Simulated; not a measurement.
# Mg2Na2Sb2, a composed functional: a self-consistent calculation at fixed positions

Program: an electronic-structure code (development build), plane waves with its own PAW datasets. The cell matches entry 9008323 of the Crystallography Open Database, at 0.973 times its volume per atom.

## Input

Lengths are in Å, energies in eV and positions fractional. Keys for the starting density, mixing and convergence are left out.

```yaml
crystal:
  lattice:
    - [4.610747, 0.0, 0.0]
    - [0.0, 4.610747, 0.0]
    - [0.0, 0.0, 7.570623]
  atoms:
    - { symbol: Mg, position: [0.0, 0.0, 0.0] }
    - { symbol: Mg, position: [0.5, 0.5, 0.0] }
    - { symbol: Na, position: [0.5, 0.0, 0.63839] }
    - { symbol: Na, position: [0.0, 0.5, 0.36161] }
    - { symbol: Sb, position: [0.5, 0.0, 0.22429] }
    - { symbol: Sb, position: [0.0, 0.5, 0.77571] }
kpoints:
  mp_grid: { grid: [4, 4, 3], shift: [0.5, 0.5, 0.5] }
magnetization:
  spin_polarized: false
scf:
  occupations: { method: fermi_dirac }
  lower_state_search: "off"
hamiltonian:
  pseudopotentials: { kind: paw }
  xc: { exchange: r2scan, correlation: pbe }
basis:
  ecutwfc: 500
```

## Result

- Free energy: -19831.8997 eV per cell, -3305.3166 eV per atom (its zero depends on the PAW datasets)
- Energy extrapolated to zero smearing: -19831.8997 eV per cell
- Valence electrons: 68
- k-points at the start of the run: 6
- Spin: not polarised

Electrons near each atom are the smooth valence density's integral over a sphere (radii in Å: Mg 1.40, Na 1.40, Sb 1.40). The spheres may overlap, only waves up to 11 Å⁻¹ are summed, and the values aren't ionic charges.

| Atom | Electrons |
|---|---|
| Mg 1 | 8.92 |
| Mg 2 | 8.92 |
| Na 3 | 8.19 |
| Na 4 | 8.19 |
| Sb 5 | 13.25 |
| Sb 6 | 13.25 |

Long-wave Fourier components of the smooth valence density, as its integral over the cell times exp(-iG·r), in electrons:

| h k l | d, Å | Re | Im |
|---|---|---|---|
| 0 0 1 | 7.571 | 12.1 | 0.00 |
| 0 1 1 | 3.938 | 0.00 | -10.4 |
| 0 1 -1 | 3.938 | 0.00 | 10.4 |
| 1 0 1 | 3.938 | 0.00 | 10.4 |
| 1 0 -1 | 3.938 | 0.00 | -10.4 |
| 0 0 2 | 3.785 | -7.09 | 0.00 |
| 1 1 0 | 3.260 | -18.1 | 0.00 |
| 1 -1 0 | 3.260 | -18.1 | 0.00 |
| 1 1 1 | 2.994 | 19.8 | 0.00 |
| 1 1 -1 | 2.994 | 19.8 | 0.00 |
| 1 -1 1 | 2.994 | 19.8 | 0.00 |
| 1 -1 -1 | 2.994 | 19.8 | 0.00 |
| 0 1 2 | 2.926 | 0.00 | -18.6 |
| 0 1 -2 | 2.926 | 0.00 | 18.6 |

This state isn't known to be the ground state.
